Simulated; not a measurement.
# Nd2Pd2K2O6, PBE: a self-consistent calculation at fixed positions

Program: an electronic-structure code (development build), plane waves with its own PAW datasets. The cell matches entry 4307585 of the Crystallography Open Database, at 1.044 times its volume per atom.

## Input

Lengths are in Å, energies in eV and positions fractional. Keys for the starting density, mixing and convergence are left out.

```yaml
crystal:
  lattice:
    - [0.0, 4.00079, 0.0]
    - [6.697044, -2.000395, 0.0]
    - [1.931271, 0.0, -7.222733]
  atoms:
    - { symbol: Nd, position: [0.65034, 0.30068, 0.92053] }
    - { symbol: Nd, position: [0.34966, 0.69932, 0.07947] }
    - { symbol: Pd, position: [0.00657, 0.01314, 0.22218] }
    - { symbol: Pd, position: [0.99343, 0.98686, 0.77782] }
    - { symbol: K, position: [0.35705, 0.7141, 0.56401] }
    - { symbol: K, position: [0.64295, 0.2859, 0.43599] }
    - { symbol: O, position: [0.8318, 0.6636, 0.8674] }
    - { symbol: O, position: [0.1682, 0.3364, 0.1326] }
    - { symbol: O, position: [0.4937, 0.9874, 0.8019] }
    - { symbol: O, position: [0.5063, 0.0126, 0.1981] }
    - { symbol: O, position: [0.1516, 0.3032, 0.7212] }
    - { symbol: O, position: [0.8484, 0.6968, 0.2788] }
kpoints:
  mp_grid: { grid: [5, 3, 3], shift: [0.0, 0.5, 0.5] }
magnetization:
  spin_polarized: false
scf:
  occupations: { method: fermi_dirac }
  lower_state_search: "off"
hamiltonian:
  pseudopotentials: { kind: paw }
  xc: pbe
basis:
  ecutwfc: 420
```

## Result

- Free energy: -35093.0610 eV per cell, -2924.4218 eV per atom (its zero depends on the PAW datasets)
- Energy extrapolated to zero smearing: -35092.4533 eV per cell
- Valence electrons: 118
- k-points at the start of the run: 23
- Spin: not polarised

Electrons near each atom are the smooth valence density's integral over a sphere (radii in Å: Nd 1.40, Pd 1.40, K 1.40, O 0.95). The spheres may overlap, only waves up to 11 Å⁻¹ are summed, and the values aren't ionic charges.

| Atom | Electrons |
|---|---|
| Nd 1 | 11.49 |
| Nd 2 | 11.49 |
| Pd 3 | 17.59 |
| Pd 4 | 17.59 |
| K 5 | 7.87 |
| K 6 | 7.87 |
| O 7 | 5.60 |
| O 8 | 5.60 |
| O 9 | 5.68 |
| O 10 | 5.68 |
| O 11 | 5.59 |
| O 12 | 5.59 |

Long-wave Fourier components of the smooth valence density, as its integral over the cell times exp(-iG·r), in electrons:

| h k l | d, Å | Re | Im |
|---|---|---|---|
| 0 0 1 | 7.223 | 21.5 | 0.00 |
| 0 1 0 | 6.470 | 23.4 | 0.00 |
| 0 1 1 | 5.590 | 7.02 | 0.00 |
| 0 1 -1 | 4.299 | -0.66 | 0.00 |
| 1 0 0 | 3.822 | 10.4 | 0.00 |
| 1 -1 0 | 3.822 | 10.4 | 0.00 |
| 0 0 2 | 3.611 | -25.9 | 0.00 |
| 0 1 2 | 3.570 | -25.2 | 0.00 |
| 1 0 1 | 3.490 | 0.55 | 0.00 |
| 1 -1 -1 | 3.490 | 0.55 | 0.00 |
| 0 2 1 | 3.286 | -2.87 | 0.00 |
| 1 0 -1 | 3.277 | 3.55 | 0.00 |
| 1 -1 1 | 3.277 | 3.55 | 0.00 |
| 0 2 0 | 3.235 | 0.40 | 0.00 |

This state isn't known to be the ground state.
